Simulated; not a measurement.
# GeSiOK2Pb2, a composed functional: a self-consistent calculation at fixed positions

Program: an electronic-structure code (development build), plane waves with its own PAW datasets. The cell is a crystal's, with a point defect. It was generated, and needn't be a real material.

## Input

Lengths are in Å, energies in eV and positions fractional. Keys for the starting density, mixing and convergence are left out.

```yaml
crystal:
  lattice:
    - [3.154559, 5.17644, -0.22099]
    - [-2.831913, 4.99016, -0.119469]
    - [-0.136864, -0.264995, 7.606232]
  atoms:
    - { symbol: Ge, position: [0.996866, 0.003897, 0.27887] }
    - { symbol: Si, position: [0.997009, 0.001162, 0.720508] }
    - { symbol: O, position: [0.00297, 0.996112, 0.50149] }
    - { symbol: K, position: [0.327714, 0.328163, 0.499274] }
    - { symbol: K, position: [0.662812, 0.670419, 0.496267] }
    - { symbol: Pb, position: [0.337774, 0.328892, 0.999981] }
    - { symbol: Pb, position: [0.664993, 0.664603, 0.998161] }
kpoints:
  mp_grid: { grid: [4, 4, 3], shift: [0.5, 0.0, 0.0] }
magnetization:
  spin_polarized: false
scf:
  occupations: { method: gaussian, width: 0.0549 }
  lower_state_search: "off"
hamiltonian:
  pseudopotentials: { kind: paw }
  xc:
    exchange: { pbe: { weight: 1.0, kappa: 1.275, mu: 0.1163 } }
    correlation: pbe
total_charge: 1
basis:
  ecutwfc: 420
```

## Result

- Free energy: -31907.4604 eV per cell, -4558.2086 eV per atom (its zero depends on the PAW datasets)
- Energy extrapolated to zero smearing: -31907.4569 eV per cell
- Valence electrons: 69
- k-points at the start of the run: 24
- Spin: not polarised

Electrons near each atom are the smooth valence density's integral over a sphere (radii in Å: Ge 1.40, Si 1.40, O 0.95, K 1.40, Pb 1.40). The spheres may overlap, only waves up to 11 Å⁻¹ are summed, and the values aren't ionic charges.

| Atom | Electrons |
|---|---|
| Ge 1 | 13.24 |
| Si 2 | 3.57 |
| O 3 | 5.85 |
| K 4 | 7.80 |
| K 5 | 7.80 |
| Pb 6 | 11.80 |
| Pb 7 | 11.81 |

Long-wave Fourier components of the smooth valence density, as its integral over the cell times exp(-iG·r), in electrons:

| h k l | d, Å | Re | Im |
|---|---|---|---|
| 0 0 1 | 7.590 | 0.67 | -9.61 |
| 1 0 0 | 5.290 | 1.65 | 0.07 |
| 1 1 0 | 5.067 | 1.85 | -0.37 |
| 0 1 0 | 5.015 | 2.52 | -0.42 |
| 1 0 -1 | 4.474 | -11.9 | 9.43 |
| 1 1 -1 | 4.350 | -10.5 | 9.15 |
| 1 0 1 | 4.217 | -11.2 | -8.69 |
| 0 1 -1 | 4.196 | -10.9 | 8.77 |
| 0 1 1 | 4.172 | -11.3 | -9.25 |
| 1 1 1 | 4.090 | -10.3 | -8.88 |
| 0 0 2 | 3.795 | 23.1 | 3.63 |
| 1 0 -2 | 3.180 | -18.7 | -3.13 |
| 1 1 -2 | 3.140 | -19.2 | -2.95 |
| 0 1 -2 | 3.035 | -17.5 | -2.55 |

This state isn't known to be the ground state.
